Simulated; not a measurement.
# Y2Ni4, r2SCAN +U: a self-consistent calculation at fixed positions

Program: an electronic-structure code (development build), plane waves with its own PAW datasets. The cell is a known structure type with other elements put in, at an estimated volume. It was generated, and needn't be a real material.

## Input

Lengths are in Å, energies in eV and positions fractional. Keys for the starting density, mixing and convergence are left out.

```yaml
crystal:
  lattice:
    - [0.0, 3.561952, 3.561952]
    - [3.561952, 0.0, 3.561952]
    - [3.561952, 3.561952, 0.0]
  atoms:
    - { symbol: "Y", position: [0.0, 0.0, 0.0] }
    - { symbol: "Y", position: [0.25, 0.25, 0.25] }
    - { symbol: Ni, position: [0.625, 0.625, 0.625] }
    - { symbol: Ni, position: [0.125, 0.625, 0.625] }
    - { symbol: Ni, position: [0.625, 0.625, 0.125] }
    - { symbol: Ni, position: [0.625, 0.125, 0.625] }
kpoints:
  mp_grid: { grid: [5, 5, 5], shift: [0.0, 0.0, 0.0] }
magnetization:
  spin_polarized: false
scf:
  occupations: { method: fermi_dirac }
  lower_state_search: "off"
hamiltonian:
  pseudopotentials: { kind: paw }
  xc: r2scan
  hubbard:
    projectors: all-electron-ortho-atomic
    sites: [{ species: Ni, l: d, u_eff: 5.33 }]
basis:
  ecutwfc: 500
```

## Result

- Free energy: -31093.0331 eV per cell, -5182.1722 eV per atom (its zero depends on the PAW datasets)
- Energy extrapolated to zero smearing: -31093.0040 eV per cell
- Valence electrons: 94
- k-points at the start of the run: 10
- Spin: not polarised

Electrons near each atom are the smooth valence density's integral over a sphere (radii in Å: Y 1.40, Ni 1.38). The spheres may overlap, only waves up to 11 Å⁻¹ are summed, and the values aren't ionic charges.

| Atom | Electrons |
|---|---|
| Y 1 | 8.96 |
| Y 2 | 8.96 |
| Ni 3 | 17.93 |
| Ni 4 | 17.93 |
| Ni 5 | 17.93 |
| Ni 6 | 17.93 |

Eigenvalues of the Hubbard occupation matrices (for one spin):

- Ni 3 3d: 0.88 0.88 0.92 0.93 0.93
- Ni 4 3d: 0.88 0.88 0.92 0.93 0.93
- Ni 5 3d: 0.88 0.88 0.92 0.93 0.93
- Ni 6 3d: 0.88 0.88 0.92 0.93 0.93

Long-wave Fourier components of the smooth valence density, as its integral over the cell times exp(-iG·r), in electrons:

| h k l | d, Å | Re | Im |
|---|---|---|---|
| 0 0 1 | 4.113 | -14.9 | 14.9 |
| 0 1 0 | 4.113 | -14.9 | 14.9 |
| 1 0 0 | 4.113 | -14.9 | 14.9 |
| 1 1 1 | 4.113 | -14.9 | -14.9 |
| 0 1 -1 | 2.519 | 8.30 | 0.00 |
| 1 0 -1 | 2.519 | 8.30 | 0.00 |
| 1 1 2 | 2.519 | 8.30 | 0.00 |
| 1 2 1 | 2.519 | 8.30 | 0.00 |
| 1 -1 0 | 2.519 | 8.30 | 0.00 |
| 2 1 1 | 2.519 | 8.30 | 0.00 |
| 0 1 2 | 2.148 | 19.1 | 19.1 |
| 0 2 1 | 2.148 | 19.1 | 19.1 |
| 1 0 2 | 2.148 | 19.1 | 19.1 |
| 1 1 -1 | 2.148 | 19.1 | -19.1 |

This state isn't known to be the ground state.
